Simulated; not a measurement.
# MnBr2, PBE: a self-consistent calculation at fixed positions

Program: an electronic-structure code (development build), plane waves with its own PAW datasets. The cell matches entry 9009109 of the Crystallography Open Database, at 1.049 times its volume per atom.

## Input

Lengths are in Å, energies in eV and positions fractional. Keys for the starting density, mixing and convergence are left out.

```yaml
crystal:
  lattice:
    - [3.880869, 0.0, 0.0]
    - [-1.940435, 3.360934, 0.0]
    - [0.0, 0.0, 6.288634]
  atoms:
    - { symbol: Mn, position: [0.0, 0.0, 0.0] }
    - { symbol: Br, position: [0.33333, 0.66667, 0.25] }
    - { symbol: Br, position: [0.66667, 0.33333, 0.75] }
kpoints:
  mp_grid: { grid: [5, 5, 3], shift: [0.0, 0.0, 0.5] }
magnetization:
  spin_polarized: false
scf:
  occupations: { method: fermi_dirac }
  lower_state_search: "off"
hamiltonian:
  pseudopotentials: { kind: paw }
  xc: pbe
basis:
  ecutwfc: 420
```

## Result

- Free energy: -9464.8243 eV per cell, -3154.9414 eV per atom (its zero depends on the PAW datasets)
- Energy extrapolated to zero smearing: -9464.7067 eV per cell
- Valence electrons: 29
- k-points at the start of the run: 12
- Spin: not polarised

Electrons near each atom are the smooth valence density's integral over a sphere (radii in Å: Mn 1.40, Br 1.40). The spheres may overlap, only waves up to 11 Å⁻¹ are summed, and the values aren't ionic charges.

| Atom | Electrons |
|---|---|
| Mn 1 | 13.92 |
| Br 2 | 6.00 |
| Br 3 | 6.00 |

Long-wave Fourier components of the smooth valence density, as its integral over the cell times exp(-iG·r), in electrons:

| h k l | d, Å | Re | Im |
|---|---|---|---|
| 0 0 1 | 6.289 | 13.5 | 0.00 |
| 1 0 0 | 3.361 | 7.61 | 0.00 |
| 1 -1 0 | 3.361 | 7.61 | 0.00 |
| 0 1 0 | 3.361 | 7.61 | 0.00 |
| 0 0 2 | 3.144 | 4.50 | 0.00 |
| 0 1 1 | 2.964 | 15.0 | 0.00 |
| 0 1 -1 | 2.964 | 5.48 | 0.00 |
| 1 0 1 | 2.964 | 5.48 | 0.00 |
| 1 0 -1 | 2.964 | 15.0 | 0.00 |
| 1 -1 1 | 2.964 | 15.0 | 0.00 |
| 1 -1 -1 | 2.964 | 5.48 | 0.00 |
| 0 1 2 | 2.296 | 9.95 | 0.00 |
| 0 1 -2 | 2.296 | 9.95 | 0.00 |
| 1 0 2 | 2.296 | 9.95 | 0.00 |

This state isn't known to be the ground state.
